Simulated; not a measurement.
# TmCuSn2Ge, PBE: a self-consistent calculation at fixed positions

Program: an electronic-structure code (development build), plane waves with its own PAW datasets. The cell is a crystal's, with a point defect. It was generated, and needn't be a real material.

## Input

Lengths are in Å, energies in eV and positions fractional. Keys for the starting density, mixing and convergence are left out.

```yaml
crystal:
  lattice:
    - [-0.203329, 4.594956, -0.055467]
    - [4.310464, -0.203329, 0.050845]
    - [1.988805, 2.266462, -5.49412]
  atoms:
    - { symbol: Tm, position: [0.121233, 0.143939, 0.703703] }
    - { symbol: Cu, position: [0.501949, 0.549958, 0.934513] }
    - { symbol: Sn, position: [0.874559, 0.392994, 0.196183] }
    - { symbol: Ge, position: [0.38687, 0.902434, 0.211931] }
    - { symbol: Sn, position: [0.731541, 0.770703, 0.505268] }
kpoints:
  mp_grid: { grid: [4, 5, 4], shift: [0.0, 0.5, 0.5] }
magnetization:
  spin_polarized: false
scf:
  occupations: { method: fermi_dirac }
  lower_state_search: "off"
hamiltonian:
  pseudopotentials: { kind: paw }
  xc: pbe
basis:
  ecutwfc: 420
```

## Result

- Free energy: -35880.3688 eV per cell, -7176.0738 eV per atom (its zero depends on the PAW datasets)
- Energy extrapolated to zero smearing: -35880.1805 eV per cell
- Valence electrons: 84
- k-points at the start of the run: 40
- Spin: not polarised

Electrons near each atom are the smooth valence density's integral over a sphere (radii in Å: Tm 1.40, Cu 1.40, Sn 1.40, Ge 1.40). The spheres may overlap, only waves up to 11 Å⁻¹ are summed, and the values aren't ionic charges.

| Atom | Electrons |
|---|---|
| Tm 1 | 20.83 |
| Cu 2 | 18.68 |
| Sn 3 | 12.42 |
| Ge 4 | 12.89 |
| Sn 5 | 12.54 |

Long-wave Fourier components of the smooth valence density, as its integral over the cell times exp(-iG·r), in electrons:

| h k l | d, Å | Re | Im |
|---|---|---|---|
| 0 0 1 | 5.489 | 5.38 | 3.68 |
| 1 0 1 | 4.262 | -5.84 | 1.88 |
| 1 0 0 | 4.192 | -5.62 | -2.35 |
| 0 1 0 | 4.031 | -1.71 | 0.91 |
| 0 1 1 | 3.972 | -7.50 | 1.32 |
| 1 -1 0 | 3.286 | 20.6 | 7.01 |
| 1 1 1 | 3.000 | 20.4 | 2.15 |
| 1 0 2 | 2.892 | -22.8 | 1.20 |
| 1 -1 1 | 2.862 | -9.91 | 37.6 |
| 1 0 -1 | 2.827 | -24.1 | -10.7 |
| 0 1 -1 | 2.817 | -26.4 | -2.50 |
| 1 -1 -1 | 2.779 | 1.41 | -35.1 |
| 0 1 2 | 2.756 | -27.5 | 4.56 |
| 0 0 2 | 2.745 | -9.55 | -7.38 |

This state isn't known to be the ground state.
